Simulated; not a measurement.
# SbCo2Na3O6, PBE: a self-consistent calculation at fixed positions

Program: an electronic-structure code (development build), plane waves with its own PAW datasets. The cell is a known structure type with other elements put in, then strained and with its atoms displaced. It was generated, and needn't be a real material.

## Input

Lengths are in Å, energies in eV and positions fractional. Keys for the starting density, mixing and convergence are left out.

```yaml
crystal:
  lattice:
    - [2.846007, 4.893545, 0.011795]
    - [2.696576, -4.807047, -0.000724]
    - [1.864856, 0.022145, -5.498136]
  atoms:
    - { symbol: Sb, position: [0.957365, 0.971152, 0.027489] }
    - { symbol: Co, position: [0.651627, 0.332189, 0.025868] }
    - { symbol: Co, position: [0.33582, 0.697018, 0.017461] }
    - { symbol: Na, position: [0.525282, 0.547376, 0.505025] }
    - { symbol: Na, position: [0.853076, 0.145944, 0.553419] }
    - { symbol: Na, position: [0.133613, 0.780092, 0.525934] }
    - { symbol: O, position: [0.587315, 0.978815, 0.258917] }
    - { symbol: O, position: [0.052515, 0.353744, 0.806118] }
    - { symbol: O, position: [0.341347, 0.032417, 0.804434] }
    - { symbol: O, position: [0.937592, 0.643336, 0.185084] }
    - { symbol: O, position: [0.800557, 0.789823, 0.810212] }
    - { symbol: O, position: [0.298621, 0.250702, 0.178505] }
kpoints:
  mp_grid: { grid: [4, 4, 3], shift: [0.0, 0.5, 0.5] }
magnetization:
  spin_polarized: false
scf:
  occupations: { method: fermi_dirac }
  lower_state_search: "off"
hamiltonian:
  pseudopotentials: { kind: paw }
  xc: pbe
basis:
  ecutwfc: 420
```

## Result

- Free energy: -24596.5502 eV per cell, -2049.7125 eV per atom (its zero depends on the PAW datasets)
- Energy extrapolated to zero smearing: -24596.4006 eV per cell
- Valence electrons: 112
- k-points at the start of the run: 24
- Spin: not polarised

Electrons near each atom are the smooth valence density's integral over a sphere (radii in Å: Sb 1.40, Co 1.39, Na 1.40, O 0.95). The spheres may overlap, only waves up to 11 Å⁻¹ are summed, and the values aren't ionic charges.

| Atom | Electrons |
|---|---|
| Sb 1 | 14.11 |
| Co 2 | 16.72 |
| Co 3 | 16.23 |
| Na 4 | 8.30 |
| Na 5 | 8.58 |
| Na 6 | 8.44 |
| O 7 | 5.55 |
| O 8 | 5.63 |
| O 9 | 5.59 |
| O 10 | 5.76 |
| O 11 | 5.80 |
| O 12 | 5.61 |

Long-wave Fourier components of the smooth valence density, as the integral over the cell of the density times exp(-iG·r), in electrons:

| h k l | d, Å | Re | Im |
|---|---|---|---|
| 0 0 1 | 5.502 | 29.2 | -2.02 |
| 1 -1 0 | 4.848 | -2.15 | -2.39 |
| 1 0 0 | 4.677 | -0.26 | 2.49 |
| 0 1 0 | 4.560 | 3.30 | 6.18 |
| 1 0 1 | 4.198 | -2.96 | 6.43 |
| 0 1 1 | 4.119 | 0.25 | 0.90 |
| 1 -1 -1 | 3.642 | 1.34 | -6.87 |
| 1 -1 1 | 3.633 | -7.54 | -4.21 |
| 1 0 -1 | 3.150 | -5.28 | -7.65 |
| 0 1 -1 | 3.111 | -1.21 | -3.45 |
| 2 -1 0 | 2.790 | 11.3 | 8.92 |
| 0 0 2 | 2.751 | 28.7 | -13.2 |
| 1 0 2 | 2.733 | -3.56 | -1.00 |
| 1 1 1 | 2.733 | 14.5 | 2.17 |

This state isn't known to be the ground state. Spin polarisation was switched off, and a magnetic state may lie much lower.
